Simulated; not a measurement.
# Ge6Yb3Rh6, PBE: a self-consistent calculation at fixed positions

Program: an electronic-structure code (development build), plane waves with its own PAW datasets. The cell is a slab in vacuum. It was generated, and needn't be a real material.

## Input

Lengths are in Å, energies in eV and positions fractional. Keys for the starting density, mixing and convergence are left out.

```yaml
crystal:
  lattice:
    - [5.736761, 0.0, 0.0]
    - [2.864341, -5.041319, 0.0]
    - [0.0, 0.0, 17.547381]
  atoms:
    - { symbol: Ge, position: [0.250929, 0.250271, 0.04058] }
    - { symbol: Ge, position: [0.746174, 0.259986, 0.206774] }
    - { symbol: Ge, position: [0.248615, 0.252184, 0.373241] }
    - { symbol: Ge, position: [0.487435, 0.760894, 0.04357] }
    - { symbol: Ge, position: [0.006515, 0.765525, 0.208254] }
    - { symbol: Ge, position: [0.505931, 0.749468, 0.369561] }
    - { symbol: Yb, position: [0.873381, 0.995183, 0.041881] }
    - { symbol: Yb, position: [0.368512, 0.012029, 0.207402] }
    - { symbol: Yb, position: [0.872966, 0.009049, 0.371822] }
    - { symbol: Rh, position: [0.87776, 0.502115, 0.122992] }
    - { symbol: Rh, position: [0.375609, 0.496301, 0.286764] }
    - { symbol: Rh, position: [0.868834, 0.502413, 0.457916] }
    - { symbol: Rh, position: [0.380758, 0.494306, 0.123705] }
    - { symbol: Rh, position: [0.866717, 0.512571, 0.290374] }
    - { symbol: Rh, position: [0.376826, 0.505574, 0.456163] }
kpoints:
  mp_grid: { grid: [4, 4, 1], shift: [0.0, 0.0, 0.0] }
magnetization:
  spin_polarized: false
scf:
  occupations: { method: fermi_dirac }
  lower_state_search: "off"
hamiltonian:
  pseudopotentials: { kind: paw }
  xc: pbe
basis:
  ecutwfc: 420
```

## Result

- Free energy: -105577.8501 eV per cell, -7038.5233 eV per atom (its zero depends on the PAW datasets)
- Energy extrapolated to zero smearing: -105577.5861 eV per cell
- Valence electrons: 258
- k-points at the start of the run: 10
- Spin: not polarised

Electrons near each atom are the smooth valence density's integral over a sphere (radii in Å: Ge 1.40, Yb 1.40, Rh 1.40). The spheres may overlap, only waves up to 11 Å⁻¹ are summed, and the values aren't ionic charges.

| Atom | Electrons |
|---|---|
| Ge 1 | 13.14 |
| Ge 2 | 13.63 |
| Ge 3 | 13.41 |
| Ge 4 | 13.12 |
| Ge 5 | 13.47 |
| Ge 6 | 13.51 |
| Yb 7 | 22.02 |
| Yb 8 | 22.10 |
| Yb 9 | 22.02 |
| Rh 10 | 16.52 |
| Rh 11 | 16.61 |
| Rh 12 | 16.18 |
| Rh 13 | 16.58 |
| Rh 14 | 16.60 |
| Rh 15 | 16.18 |

Long-wave Fourier components of the smooth valence density, as its integral over the cell times exp(-iG·r), in electrons:

| h k l | d, Å | Re | Im |
|---|---|---|---|
| 0 0 1 | 17.547 | 11.1 | -165 |
| 0 0 2 | 8.774 | -2.16 | -1.41 |
| 0 0 3 | 5.849 | 12.7 | -52.5 |
| 0 1 0 | 5.041 | -23.5 | -0.98 |
| 1 0 0 | 4.988 | 1.04 | 2.27 |
| 1 1 0 | 4.984 | 3.09 | 2.34 |
| 0 1 1 | 4.845 | 24.5 | 14.7 |
| 0 1 -1 | 4.845 | 26.6 | -15.0 |
| 1 0 1 | 4.798 | 0.03 | -1.20 |
| 1 0 -1 | 4.798 | -0.08 | -3.14 |
| 1 1 1 | 4.795 | -0.67 | 0.66 |
| 1 1 -1 | 4.795 | -1.07 | 2.81 |
| 0 0 4 | 4.387 | -0.10 | -2.95 |
| 0 1 2 | 4.371 | -0.46 | 0.12 |

This state isn't known to be the ground state.
